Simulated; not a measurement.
# Zn6Ge3La2, r2SCAN: a self-consistent calculation at fixed positions

Program: an electronic-structure code (development build), plane waves with its own PAW datasets. The cell is disordered. It was generated, and needn't be a real material.

## Input

Lengths are in Å, energies in eV and positions fractional. Keys for the starting density, mixing and convergence are left out.

```yaml
crystal:
  lattice:
    - [6.710656, -0.906916, 0.605689]
    - [-1.71117, 6.305097, 0.528216]
    - [-0.170594, -0.053741, 5.543068]
  atoms:
    - { symbol: Zn, position: [0.096551, 0.367199, 0.639384] }
    - { symbol: Zn, position: [0.333335, 0.47871, 0.957174] }
    - { symbol: Zn, position: [0.524857, 0.552082, 0.332719] }
    - { symbol: Ge, position: [0.945506, 0.752089, 0.54216] }
    - { symbol: Ge, position: [0.585863, 0.862564, 0.935644] }
    - { symbol: Ge, position: [0.423192, 0.872983, 0.350538] }
    - { symbol: La, position: [0.127809, 0.984461, 0.972907] }
    - { symbol: La, position: [0.716107, 0.351056, 0.958245] }
    - { symbol: Zn, position: [0.091635, 0.562324, 0.249192] }
    - { symbol: Zn, position: [0.28411, 0.15536, 0.445742] }
    - { symbol: Zn, position: [0.77581, 0.1381, 0.448054] }
kpoints:
  mp_grid: { grid: [3, 3, 3], shift: [0.5, 0.0, 0.5] }
magnetization:
  spin_polarized: false
scf:
  occupations: { method: fermi_dirac, width: 0.0128 }
  lower_state_search: "off"
hamiltonian:
  pseudopotentials: { kind: paw }
  xc: r2scan
basis:
  ecutwfc: 500
```

## Result

- Free energy: -45392.0335 eV per cell, -4126.5485 eV per atom (its zero depends on the PAW datasets)
- Energy extrapolated to zero smearing: -45392.0314 eV per cell
- Valence electrons: 136
- k-points at the start of the run: 14
- Spin: not polarised

Electrons near each atom are the smooth valence density's integral over a sphere (radii in Å: Zn 1.40, Ge 1.40, La 1.40). The spheres may overlap, only waves up to 11 Å⁻¹ are summed, and the values aren't ionic charges.

| Atom | Electrons |
|---|---|
| Zn 1 | 11.47 |
| Zn 2 | 11.52 |
| Zn 3 | 11.33 |
| Ge 4 | 12.89 |
| Ge 5 | 12.94 |
| Ge 6 | 13.13 |
| La 7 | 8.25 |
| La 8 | 8.27 |
| Zn 9 | 11.52 |
| Zn 10 | 11.43 |
| Zn 11 | 11.21 |

Long-wave Fourier components of the smooth valence density, as its integral over the cell times exp(-iG·r), in electrons:

| h k l | d, Å | Re | Im |
|---|---|---|---|
| 1 0 0 | 6.262 | -4.74 | -12.8 |
| 0 1 0 | 6.029 | -4.82 | 6.19 |
| 1 -1 0 | 5.539 | -4.19 | 15.5 |
| 0 0 1 | 5.502 | -14.4 | -14.3 |
| 1 0 1 | 4.349 | -21.0 | 13.7 |
| 0 1 1 | 4.308 | 1.44 | 6.81 |
| 1 0 -1 | 3.947 | -8.99 | -11.9 |
| 1 -1 -1 | 3.933 | 5.11 | -0.60 |
| 1 -1 1 | 3.874 | -1.21 | 19.5 |
| 0 1 -1 | 3.858 | -15.6 | 2.44 |
| 1 1 0 | 3.690 | -11.1 | 2.06 |
| 2 -1 0 | 3.358 | -6.83 | -26.5 |
| 1 1 1 | 3.259 | 4.10 | -8.86 |
| 1 -2 0 | 3.249 | -11.8 | -4.76 |

This state isn't known to be the ground state.
